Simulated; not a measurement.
# Ru4Nd2, revPBE +U with spin-orbit coupling: a self-consistent calculation at fixed positions

Program: an electronic-structure code (development build), plane waves with its own PAW datasets. The cell matches entry 1538953 of the Crystallography Open Database, at 1.005 times its volume per atom.

## Input

Lengths are in Å, energies in eV and positions fractional. Keys for the starting density, mixing and convergence are left out.

```yaml
crystal:
  lattice:
    - [0.0, 3.81002489, 3.81002489]
    - [3.81002489, 0.0, 3.81002489]
    - [3.81002489, 3.81002489, 0.0]
  atoms:
    - { symbol: Ru, position: [0.625, 0.625, 0.625], spin: 2, spin_axis: [0.99437, -0.01894, -0.10423] }
    - { symbol: Ru, position: [0.125, 0.625, 0.625], spin: 2, spin_axis: [0.99437, -0.01894, -0.10423] }
    - { symbol: Ru, position: [0.625, 0.625, 0.125], spin: 2, spin_axis: [0.99437, -0.01894, -0.10423] }
    - { symbol: Ru, position: [0.625, 0.125, 0.625], spin: 2, spin_axis: [0.99437, -0.01894, -0.10423] }
    - { symbol: Nd, position: [0.0, 0.0, 0.0], spin: 3, spin_axis: [0.99437, -0.01894, -0.10423] }
    - { symbol: Nd, position: [0.25, 0.25, 0.25], spin: 3, spin_axis: [0.99437, -0.01894, -0.10423] }
kpoints:
  mp_grid: { grid: [4, 4, 4], shift: [0.0, 0.0, 0.0] }
magnetization:
  noncollinear: true
  spin_orbit: true
scf:
  occupations: { method: gaussian, width: 0.0742 }
hamiltonian:
  pseudopotentials: { kind: paw_fr }
  xc: revpbe
  hubbard:
    projectors: all-electron-ortho-atomic
    sites:
      - { species: Nd, l: f, u: 5.91, j: 1.0 }
      - { species: Ru, l: d, u: 2.64, j: 0.44 }
basis:
  ecutwfc: 420
```

## Result

- Free energy: -38227.9367 eV per cell, -6371.3228 eV per atom (its zero depends on the PAW datasets)
- Energy extrapolated to zero smearing: -38227.9258 eV per cell
- Valence electrons: 92
- k-points at the start of the run: 64 (the crystal's symmetry wasn't imposed)
- Spin: spinor wavefunctions
- Total spin moment of the cell: about (-0.5, -0.4, 0.6) μB

Electrons near each atom are the smooth valence density's integral over a sphere (radii in Å: Ru 1.40, Nd 1.40). The spheres may overlap, only waves up to 11 Å⁻¹ are summed, and the values aren't ionic charges. The spin moments are the program's own, under a smooth weight round each atom that overlaps its neighbours', so an atom can show some of a neighbour's spin and they needn't add up to the total.

| Atom | Electrons | Spin moment (x, y, z), μB |
|---|---|---|
| Ru 1 | 15.25 | -0.30, -0.23, 0.39 |
| Ru 2 | 15.25 | -0.29, -0.31, 0.32 |
| Ru 3 | 15.25 | -0.30, -0.19, 0.32 |
| Ru 4 | 15.25 | -0.38, -0.23, 0.32 |
| Nd 5 | 11.60 | 0.35, 0.28, -0.36 |
| Nd 6 | 11.60 | 0.35, 0.29, -0.36 |

Eigenvalues of the Hubbard occupation matrices (spin and orbital together):

- Ru 1 4d: 0.56 0.57 0.67 0.72 0.73 0.74 0.77 0.84 0.88 0.88
- Ru 2 4d: 0.55 0.57 0.68 0.71 0.73 0.74 0.77 0.84 0.88 0.88
- Ru 3 4d: 0.55 0.57 0.70 0.70 0.72 0.76 0.78 0.83 0.86 0.89
- Ru 4 4d: 0.56 0.57 0.67 0.72 0.73 0.74 0.77 0.84 0.88 0.88
- Nd 5 4f: 0.00 0.01 0.01 0.01 0.01 0.01 0.01 0.01 0.01 0.01 0.01 1.00 1.00 1.00
- Nd 6 4f: 0.00 0.01 0.01 0.01 0.01 0.01 0.01 0.01 0.01 0.01 0.01 1.00 1.00 1.00

Long-wave Fourier components of the smooth valence density, as its integral over the cell times exp(-iG·r), in electrons:

| h k l | d, Å | Re | Im |
|---|---|---|---|
| 0 0 1 | 4.399 | -8.27 | 8.27 |
| 0 1 0 | 4.399 | -8.27 | 8.27 |
| 1 0 0 | 4.399 | -8.27 | 8.27 |
| 1 1 1 | 4.399 | -8.27 | -8.27 |
| 0 1 -1 | 2.694 | 11.0 | 0.00 |
| 1 0 -1 | 2.694 | 11.0 | 0.00 |
| 1 1 2 | 2.694 | 11.0 | 0.00 |
| 1 2 1 | 2.694 | 11.0 | 0.00 |
| 1 -1 0 | 2.694 | 11.0 | 0.00 |
| 2 1 1 | 2.694 | 11.0 | 0.00 |
| 0 1 2 | 2.297 | 14.4 | 14.4 |
| 0 2 1 | 2.297 | 14.4 | 14.4 |
| 1 0 2 | 2.297 | 14.4 | 14.4 |
| 1 1 -1 | 2.297 | 14.4 | -14.4 |

This state isn't known to be the ground state. An open f shell has many self-consistent states, and a run often ends in a higher one.
